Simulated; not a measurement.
# PdF6Cs2, PBE: a self-consistent calculation at fixed positions

Program: an electronic-structure code (development build), plane waves with its own PAW datasets. The cell is a known structure type with other elements put in, at an estimated volume. It was generated, and needn't be a real material.

## Input

Lengths are in Å, energies in eV and positions fractional. Keys for the starting density, mixing and convergence are left out.

```yaml
crystal:
  lattice:
    - [0.0, 4.280477, 4.280477]
    - [4.280477, 0.0, 4.280477]
    - [4.280477, 4.280477, 0.0]
  atoms:
    - { symbol: Pd, position: [0.0, 0.0, 0.0] }
    - { symbol: F, position: [0.79, 0.21, 0.21] }
    - { symbol: F, position: [0.21, 0.79, 0.21] }
    - { symbol: F, position: [0.21, 0.79, 0.79] }
    - { symbol: F, position: [0.79, 0.21, 0.79] }
    - { symbol: F, position: [0.21, 0.21, 0.79] }
    - { symbol: F, position: [0.79, 0.79, 0.21] }
    - { symbol: Cs, position: [0.25, 0.25, 0.25] }
    - { symbol: Cs, position: [0.75, 0.75, 0.75] }
kpoints:
  mp_grid: { grid: [4, 4, 4], shift: [0.0, 0.0, 0.0] }
magnetization:
  spin_polarized: false
scf:
  occupations: { method: gaussian, width: 0.2751 }
  lower_state_search: "off"
hamiltonian:
  pseudopotentials: { kind: paw }
  xc: pbe
basis:
  ecutwfc: 420
```

## Result

- Free energy: -23165.2970 eV per cell, -2573.9219 eV per atom (its zero depends on the PAW datasets)
- Energy extrapolated to zero smearing: -23165.2970 eV per cell
- Valence electrons: 78
- k-points at the start of the run: 8
- Spin: not polarised

Electrons near each atom are the smooth valence density's integral over a sphere (radii in Å: Pd 1.40, F 0.96, Cs 1.40). The spheres may overlap, only waves up to 11 Å⁻¹ are summed, and the values aren't ionic charges.

| Atom | Electrons |
|---|---|
| Pd 1 | 19.69 |
| F 2 | 6.78 |
| F 3 | 6.78 |
| F 4 | 6.78 |
| F 5 | 6.78 |
| F 6 | 6.78 |
| F 7 | 6.78 |
| Cs 8 | 6.72 |
| Cs 9 | 6.72 |

Long-wave Fourier components of the smooth valence density, as its integral over the cell times exp(-iG·r), in electrons:

| h k l | d, Å | Re | Im |
|---|---|---|---|
| 0 0 1 | 4.943 | 24.3 | 0.00 |
| 0 1 0 | 4.943 | 24.3 | 0.00 |
| 1 0 0 | 4.943 | 24.3 | 0.00 |
| 1 1 1 | 4.943 | 24.3 | 0.00 |
| 0 1 1 | 4.280 | 17.8 | 0.00 |
| 1 0 1 | 4.280 | 17.8 | 0.00 |
| 1 1 0 | 4.280 | 17.8 | 0.00 |
| 0 1 -1 | 3.027 | 9.20 | 0.00 |
| 1 0 -1 | 3.027 | 9.20 | 0.00 |
| 1 1 2 | 3.027 | 9.20 | 0.00 |
| 1 -1 0 | 3.027 | 9.20 | 0.00 |
| 1 2 1 | 3.027 | 9.20 | 0.00 |
| 2 1 1 | 3.027 | 9.20 | 0.00 |
| 0 1 2 | 2.581 | 8.08 | 0.00 |

This state isn't known to be the ground state.
